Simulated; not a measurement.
# Sc10As10, PBE: a self-consistent calculation at fixed positions

Program: an electronic-structure code (development build), plane waves with its own PAW datasets. The cell is a slab in vacuum. It was generated, and needn't be a real material.

## Input

Lengths are in Å, energies in eV and positions fractional. Keys for the starting density, mixing and convergence are left out.

```yaml
crystal:
  lattice:
    - [3.955751, 0.0, 0.0]
    - [-1.883412, -3.29709, 0.0]
    - [0.0, 0.0, 41.885963]
  atoms:
    - { symbol: Sc, position: [0.700953, 0.217781, 0.05851] }
    - { symbol: Sc, position: [0.300481, 0.664587, 0.132367] }
    - { symbol: Sc, position: [0.911104, 0.972967, 0.210742] }
    - { symbol: Sc, position: [0.475285, 0.254385, 0.285986] }
    - { symbol: Sc, position: [0.07154, 0.598097, 0.363509] }
    - { symbol: Sc, position: [0.668001, 0.934744, 0.439096] }
    - { symbol: Sc, position: [0.267394, 0.318879, 0.512645] }
    - { symbol: Sc, position: [0.796897, 0.601309, 0.598035] }
    - { symbol: Sc, position: [0.423268, 0.977015, 0.665204] }
    - { symbol: Sc, position: [0.049623, 0.374131, 0.742634] }
    - { symbol: As, position: [0.388561, 0.615622, 0.012459] }
    - { symbol: As, position: [0.969244, 0.894213, 0.093232] }
    - { symbol: As, position: [0.586267, 0.297561, 0.172597] }
    - { symbol: As, position: [0.210905, 0.640917, 0.251352] }
    - { symbol: As, position: [0.757173, 0.975158, 0.324158] }
    - { symbol: As, position: [0.335623, 0.261809, 0.401774] }
    - { symbol: As, position: [0.934742, 0.58744, 0.478219] }
    - { symbol: As, position: [0.518814, 0.945125, 0.554427] }
    - { symbol: As, position: [0.070376, 0.30132, 0.631142] }
    - { symbol: As, position: [0.680032, 0.613951, 0.70982] }
kpoints:
  mp_grid: { grid: [5, 6, 1], shift: [0.0, 0.5, 0.0] }
magnetization:
  spin_polarized: false
scf:
  occupations: { method: fermi_dirac }
  lower_state_search: "off"
hamiltonian:
  pseudopotentials: { kind: paw }
  xc: pbe
basis:
  ecutwfc: 420
```

## Result

- Free energy: -69940.5309 eV per cell, -3497.0265 eV per atom (its zero depends on the PAW datasets)
- Energy extrapolated to zero smearing: -69940.3917 eV per cell
- Valence electrons: 260
- k-points at the start of the run: 15
- Spin: not polarised

Electrons near each atom are the smooth valence density's integral over a sphere (radii in Å: Sc 1.40, As 1.40). The spheres may overlap, only waves up to 11 Å⁻¹ are summed, and the values aren't ionic charges.

| Atom | Electrons |
|---|---|
| Sc 1 | 9.56 |
| Sc 2 | 9.54 |
| Sc 3 | 9.50 |
| Sc 4 | 9.69 |
| Sc 5 | 9.55 |
| Sc 6 | 9.57 |
| Sc 7 | 9.59 |
| Sc 8 | 9.64 |
| Sc 9 | 9.57 |
| Sc 10 | 9.51 |
| As 11 | 13.68 |
| As 12 | 14.36 |
| As 13 | 14.24 |
| As 14 | 14.31 |
| As 15 | 14.28 |
| As 16 | 14.30 |
| As 17 | 14.34 |
| As 18 | 14.12 |
| As 19 | 14.46 |
| As 20 | 14.28 |

Long-wave Fourier components of the smooth valence density, as its integral over the cell times exp(-iG·r), in electrons:

| h k l | d, Å | Re | Im |
|---|---|---|---|
| 0 0 1 | 41.886 | -52.9 | -49.4 |
| 0 0 2 | 20.943 | -2.73 | -52.1 |
| 0 0 3 | 13.962 | 21.5 | -20.6 |
| 0 0 4 | 10.472 | 5.87 | 1.68 |
| 0 0 5 | 8.377 | -9.13 | -8.87 |
| 0 0 6 | 6.981 | -1.79 | -10.4 |
| 0 0 7 | 5.984 | 8.79 | -10.9 |
| 0 0 8 | 5.236 | 12.3 | 3.28 |
| 0 0 9 | 4.654 | -8.65 | 5.85 |
| 0 0 10 | 4.189 | 5.54 | -9.75 |
| 0 0 11 | 3.808 | 22.3 | -2.82 |
| 0 0 12 | 3.490 | 14.3 | 10.2 |
| 1 0 0 | 3.435 | -5.77 | 2.64 |
| 1 0 1 | 3.423 | -9.23 | 1.00 |

This state isn't known to be the ground state.
